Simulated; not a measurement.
# PdLi2O2, a composed functional: a self-consistent calculation at fixed positions

Program: an electronic-structure code (development build), plane waves with its own PAW datasets. The cell matches entry 1528454 of the Crystallography Open Database, at 1.043 times its volume per atom.

## Input

Lengths are in Å, energies in eV and positions fractional. Keys for the starting density, mixing and convergence are left out.

```yaml
crystal:
  lattice:
    - [0.0, 3.01692, 0.0]
    - [3.7927, 0.0, 0.0]
    - [1.89635, 1.50846, -4.742903]
  atoms:
    - { symbol: Pd, position: [0.0, 0.0, 0.0], spin: 1.0 }
    - { symbol: Li, position: [0.265, 0.265, 0.47] }
    - { symbol: Li, position: [0.735, 0.735, 0.53] }
    - { symbol: O, position: [0.643, 0.143, 0.714] }
    - { symbol: O, position: [0.357, 0.857, 0.286] }
kpoints:
  mp_grid: { grid: [4, 3, 2], shift: [0, 0, 0] }
magnetization:
  spin_polarized: true
scf:
  occupations: { method: fermi_dirac }
hamiltonian:
  pseudopotentials: { kind: paw }
  xc:
    exchange: pbe
    correlation: pbe
    exx: [{ coeff: 0.391, omega: 0.458 }, { coeff: 0.123 }]
basis:
  ecutwfc: 420
```

## Result

The hybrid ran on the mesh above. Its free energy and density were then corrected to a 6×5×4 mesh, by adding the change that a PBE run showed between the two meshes.

- Free energy: -8522.2154 eV per cell, -1704.4431 eV per atom (its zero depends on the PAW datasets)
- Valence electrons: 36
- k-points at the start of the run: 14
- Spin: collinear, with every site's spin moment under 0.01 μB

Electrons near each atom are the smooth valence density's integral over a sphere (radii in Å: Pd 1.40, Li 1.40, O 0.95). The spheres may overlap, only waves up to 11 Å⁻¹ are summed, and the values aren't ionic charges.

| Atom | Electrons |
|---|---|
| Pd 1 | 17.60 |
| Li 2 | 3.74 |
| Li 3 | 3.74 |
| O 4 | 5.76 |
| O 5 | 5.76 |

Long-wave Fourier components of the smooth valence density, as its integral over the cell times exp(-iG·r), in electrons:

| h k l | d, Å | Re | Im |
|---|---|---|---|
| 0 0 1 | 4.743 | 7.80 | 0.00 |
| 0 1 0 | 3.522 | 18.6 | 0.00 |
| 0 1 1 | 3.522 | 18.6 | 0.00 |
| 1 0 0 | 2.875 | 5.44 | 0.00 |
| 1 0 1 | 2.875 | 5.44 | 0.00 |
| 0 1 2 | 2.429 | 3.44 | 0.00 |
| 0 1 -1 | 2.429 | 3.44 | 0.00 |
| 0 0 2 | 2.372 | 5.84 | 0.00 |
| 1 1 1 | 2.361 | 5.13 | 0.00 |
| 1 -1 0 | 2.361 | 5.13 | 0.00 |
| 1 0 2 | 2.183 | 15.6 | 0.00 |
| 1 0 -1 | 2.183 | 15.6 | 0.00 |
| 1 1 0 | 2.114 | 6.52 | 0.00 |
| 1 1 2 | 2.114 | 6.52 | 0.00 |

This state isn't known to be the ground state.
